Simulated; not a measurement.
# Ni2O5Cl2Ca3, PBE: a self-consistent calculation at fixed positions

Program: an electronic-structure code (development build), plane waves with its own PAW datasets. The cell is a known structure type with other elements put in, then strained and with its atoms displaced. It was generated, and needn't be a real material.

## Input

Lengths are in Å, energies in eV and positions fractional. Keys for the starting density, mixing and convergence are left out.

```yaml
crystal:
  lattice:
    - [0.000824, 3.80131, -0.00313]
    - [3.810883, 0.000824, 0.000528]
    - [1.904184, 1.910967, -12.131519]
  atoms:
    - { symbol: Ni, position: [0.928533, 0.955518, 0.161943] }
    - { symbol: Ni, position: [0.09175, 0.074983, 0.845615] }
    - { symbol: O, position: [0.997807, 0.013516, 0.997426] }
    - { symbol: O, position: [0.435951, 0.908915, 0.179241] }
    - { symbol: O, position: [0.90744, 0.412136, 0.177899] }
    - { symbol: O, position: [0.588983, 0.085399, 0.826398] }
    - { symbol: O, position: [0.083656, 0.557641, 0.828556] }
    - { symbol: Cl, position: [0.794982, 0.793051, 0.412035] }
    - { symbol: Cl, position: [0.178127, 0.224874, 0.590341] }
    - { symbol: Ca, position: [0.511715, 0.501814, 0.999181] }
    - { symbol: Ca, position: [0.347512, 0.359426, 0.310539] }
    - { symbol: Ca, position: [0.652242, 0.641643, 0.681519] }
kpoints:
  mp_grid: { grid: [5, 5, 2], shift: [0.5, 0.0, 0.0] }
magnetization:
  spin_polarized: false
scf:
  occupations: { method: fermi_dirac }
  lower_state_search: "off"
hamiltonian:
  pseudopotentials: { kind: paw }
  xc: pbe
basis:
  ecutwfc: 420
```

## Result

- Free energy: -22135.8072 eV per cell, -1844.6506 eV per atom (its zero depends on the PAW datasets)
- Energy extrapolated to zero smearing: -22135.7345 eV per cell
- Valence electrons: 110
- k-points at the start of the run: 26
- Spin: not polarised

Electrons near each atom are the smooth valence density's integral over a sphere (radii in Å: Ni 1.38, O 0.95, Cl 1.28, Ca 1.40). The spheres may overlap, only waves up to 11 Å⁻¹ are summed, and the values aren't ionic charges.

| Atom | Electrons |
|---|---|
| Ni 1 | 18.41 |
| Ni 2 | 18.55 |
| O 3 | 5.61 |
| O 4 | 5.64 |
| O 5 | 5.67 |
| O 6 | 5.63 |
| O 7 | 5.64 |
| Cl 8 | 6.25 |
| Cl 9 | 6.26 |
| Ca 10 | 8.29 |
| Ca 11 | 8.45 |
| Ca 12 | 8.38 |

Long-wave Fourier components of the smooth valence density, as its integral over the cell times exp(-iG·r), in electrons:

| h k l | d, Å | Re | Im |
|---|---|---|---|
| 0 0 1 | 12.130 | 26.4 | -0.63 |
| 0 0 2 | 6.065 | -19.1 | 0.80 |
| 0 0 3 | 4.043 | -24.1 | 4.58 |
| 0 1 0 | 3.765 | 18.8 | -3.76 |
| 0 1 1 | 3.765 | 19.7 | -4.12 |
| 1 0 1 | 3.756 | 19.7 | -0.87 |
| 1 0 0 | 3.755 | 19.3 | 0.16 |
| 0 1 -1 | 3.448 | 9.36 | -0.87 |
| 0 1 2 | 3.447 | 3.99 | 1.07 |
| 1 0 2 | 3.442 | 8.85 | 0.33 |
| 1 0 -1 | 3.438 | 5.38 | -0.55 |
| 0 0 4 | 3.033 | -18.1 | 2.60 |
| 0 1 -2 | 2.997 | -15.1 | 0.96 |
| 0 1 3 | 2.997 | -20.1 | 3.38 |

This state isn't known to be the ground state.
